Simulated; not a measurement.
# B8Li3SeCa4, r2SCAN: a self-consistent calculation at fixed positions

Program: an electronic-structure code (development build), plane waves with its own PAW datasets. The cell is a crystal's, with a point defect. It was generated, and needn't be a real material.

## Input

Lengths are in Å, energies in eV and positions fractional. Keys for the starting density, mixing and convergence are left out.

```yaml
crystal:
  lattice:
    - [7.442466, -0.005314, 0.01808]
    - [-0.00253, 3.489259, -0.030674]
    - [0.02422, -0.086291, 9.592124]
  atoms:
    - { symbol: B, position: [0.224959, 0.243768, 0.441337] }
    - { symbol: B, position: [0.278824, 0.759467, 0.927856] }
    - { symbol: B, position: [0.730283, 0.245902, 0.054293] }
    - { symbol: B, position: [0.758718, 0.742859, 0.562734] }
    - { symbol: Li, position: [0.004196, 0.277198, 0.626296] }
    - { symbol: Se, position: [0.517893, 0.751275, 0.109353] }
    - { symbol: Li, position: [0.47747, 0.295158, 0.88859] }
    - { symbol: Li, position: [0.006515, 0.75275, 0.3891] }
    - { symbol: B, position: [0.66854, 0.242642, 0.673045] }
    - { symbol: B, position: [0.850065, 0.757502, 0.177576] }
    - { symbol: B, position: [0.182922, 0.245399, 0.82033] }
    - { symbol: B, position: [0.332049, 0.746606, 0.303561] }
    - { symbol: Ca, position: [0.159214, 0.252695, 0.143043] }
    - { symbol: Ca, position: [0.373358, 0.75043, 0.624701] }
    - { symbol: Ca, position: [0.615625, 0.241328, 0.360955] }
    - { symbol: Ca, position: [0.86428, 0.774775, 0.863793] }
kpoints:
  mp_grid: { grid: [3, 5, 2], shift: [0.5, 0.5, 0.0] }
magnetization:
  spin_polarized: false
scf:
  occupations: { method: fermi_dirac }
  lower_state_search: "off"
hamiltonian:
  pseudopotentials: { kind: paw }
  xc: r2scan
basis:
  ecutwfc: 500
```

## Result

- Free energy: -14624.7695 eV per cell, -914.0481 eV per atom (its zero depends on the PAW datasets)
- Energy extrapolated to zero smearing: -14624.6531 eV per cell
- Valence electrons: 89
- k-points at the start of the run: 16
- Spin: not polarised

Electrons near each atom are the smooth valence density's integral over a sphere (radii in Å: B 1.15, Li 1.40, Se 1.40, Ca 1.40). The spheres may overlap, only waves up to 11 Å⁻¹ are summed, and the values aren't ionic charges.

| Atom | Electrons |
|---|---|
| B 1 | 2.34 |
| B 2 | 2.43 |
| B 3 | 2.41 |
| B 4 | 2.38 |
| Li 5 | 2.85 |
| Se 6 | 15.06 |
| Li 7 | 3.05 |
| Li 8 | 2.85 |
| B 9 | 2.39 |
| B 10 | 2.31 |
| B 11 | 2.41 |
| B 12 | 2.45 |
| Ca 13 | 8.52 |
| Ca 14 | 8.49 |
| Ca 15 | 8.50 |
| Ca 16 | 8.47 |

Long-wave Fourier components of the smooth valence density, as its integral over the cell times exp(-iG·r), in electrons:

| h k l | d, Å | Re | Im |
|---|---|---|---|
| 0 0 1 | 9.591 | 9.25 | -8.25 |
| 1 0 0 | 7.442 | -14.4 | -0.39 |
| 1 0 1 | 5.894 | -1.87 | 9.40 |
| 1 0 -1 | 5.866 | -0.59 | -7.04 |
| 0 0 2 | 4.795 | -0.16 | -11.0 |
| 1 0 2 | 4.040 | -11.2 | 11.4 |
| 1 0 -2 | 4.022 | 5.01 | -9.78 |
| 2 0 0 | 3.721 | 4.38 | -1.62 |
| 0 1 0 | 3.489 | 0.76 | 9.71 |
| 2 0 1 | 3.475 | -11.0 | -6.40 |
| 2 0 -1 | 3.463 | 20.7 | 5.38 |
| 0 1 -1 | 3.297 | 3.87 | 7.21 |
| 0 1 1 | 3.260 | -3.15 | 7.01 |
| 0 0 3 | 3.197 | -5.10 | -5.70 |

This state isn't known to be the ground state.
